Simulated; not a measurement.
# Na4Al4Ge4, r2SCAN: a self-consistent calculation at fixed positions

Program: an electronic-structure code (development build), plane waves with its own PAW datasets. The cell is a crystal's, with a point defect. It was generated, and needn't be a real material.

## Input

Lengths are in Å, energies in eV and positions fractional. Keys for the starting density, mixing and convergence are left out.

```yaml
crystal:
  lattice:
    - [8.327034, -0.0262, 0.00201]
    - [-0.0131, 4.158702, -0.011261]
    - [4.16531, -0.033186, 7.434474]
  atoms:
    - { symbol: Na, position: [0.322338, 0.203912, 0.587634] }
    - { symbol: Na, position: [0.810323, 0.227739, 0.622256] }
    - { symbol: Na, position: [0.202578, 0.781916, 0.356404] }
    - { symbol: Al, position: [0.660058, 0.763357, 0.396689] }
    - { symbol: Ge, position: [0.993108, 0.221108, 0.225405] }
    - { symbol: Ge, position: [0.505674, 0.189918, 0.273595] }
    - { symbol: Ge, position: [0.522607, 0.79781, 0.777956] }
    - { symbol: Ge, position: [0.959525, 0.81775, 0.817402] }
    - { symbol: Na, position: [0.343972, 0.237849, 0.999042] }
    - { symbol: Al, position: [0.854967, 0.187055, 0.005185] }
    - { symbol: Al, position: [0.163578, 0.772034, 0.95735] }
    - { symbol: Al, position: [0.634833, 0.700361, 0.926558] }
kpoints:
  mp_grid: { grid: [3, 4, 3], shift: [0.0, 0.5, 0.5] }
magnetization:
  spin_polarized: false
scf:
  occupations: { method: fermi_dirac }
  lower_state_search: "off"
hamiltonian:
  pseudopotentials: { kind: paw }
  xc: r2scan
basis:
  ecutwfc: 500
```

## Result

- Free energy: -25323.0051 eV per cell, -2110.2504 eV per atom (its zero depends on the PAW datasets)
- Energy extrapolated to zero smearing: -25322.9458 eV per cell
- Valence electrons: 104
- k-points at the start of the run: 18
- Spin: not polarised

Electrons near each atom are the smooth valence density's integral over a sphere (radii in Å: Na 1.40, Al 1.40, Ge 1.40). The spheres may overlap, only waves up to 11 Å⁻¹ are summed, and the values aren't ionic charges.

| Atom | Electrons |
|---|---|
| Na 1 | 8.43 |
| Na 2 | 8.33 |
| Na 3 | 8.26 |
| Al 4 | 1.70 |
| Ge 5 | 12.88 |
| Ge 6 | 12.91 |
| Ge 7 | 13.38 |
| Ge 8 | 13.37 |
| Na 9 | 8.66 |
| Al 10 | 2.34 |
| Al 11 | 2.01 |
| Al 12 | 2.53 |

Long-wave Fourier components of the smooth valence density, as the integral over the cell of the density times exp(-iG·r), in electrons:

| h k l | d, Å | Re | Im |
|---|---|---|---|
| 0 0 1 | 7.433 | 2.55 | 2.79 |
| 1 0 1 | 7.266 | -6.83 | -2.20 |
| 1 0 0 | 7.263 | -3.25 | -5.03 |
| 1 0 2 | 4.259 | 2.05 | -12.1 |
| 1 0 -1 | 4.258 | 12.4 | 2.79 |
| 2 0 1 | 4.163 | 2.82 | -1.01 |
| 0 1 0 | 4.159 | 20.0 | -12.6 |
| 0 0 2 | 3.717 | -26.6 | 7.48 |
| 0 1 -1 | 3.638 | 25.1 | 3.40 |
| 2 0 2 | 3.633 | -27.5 | 22.2 |
| 2 0 0 | 3.632 | 22.1 | 13.9 |
| 1 -1 1 | 3.622 | 7.60 | 11.4 |
| 0 1 1 | 3.621 | -26.0 | 7.15 |
| 1 -1 0 | 3.613 | 1.06 | -5.00 |

This state isn't known to be the ground state.
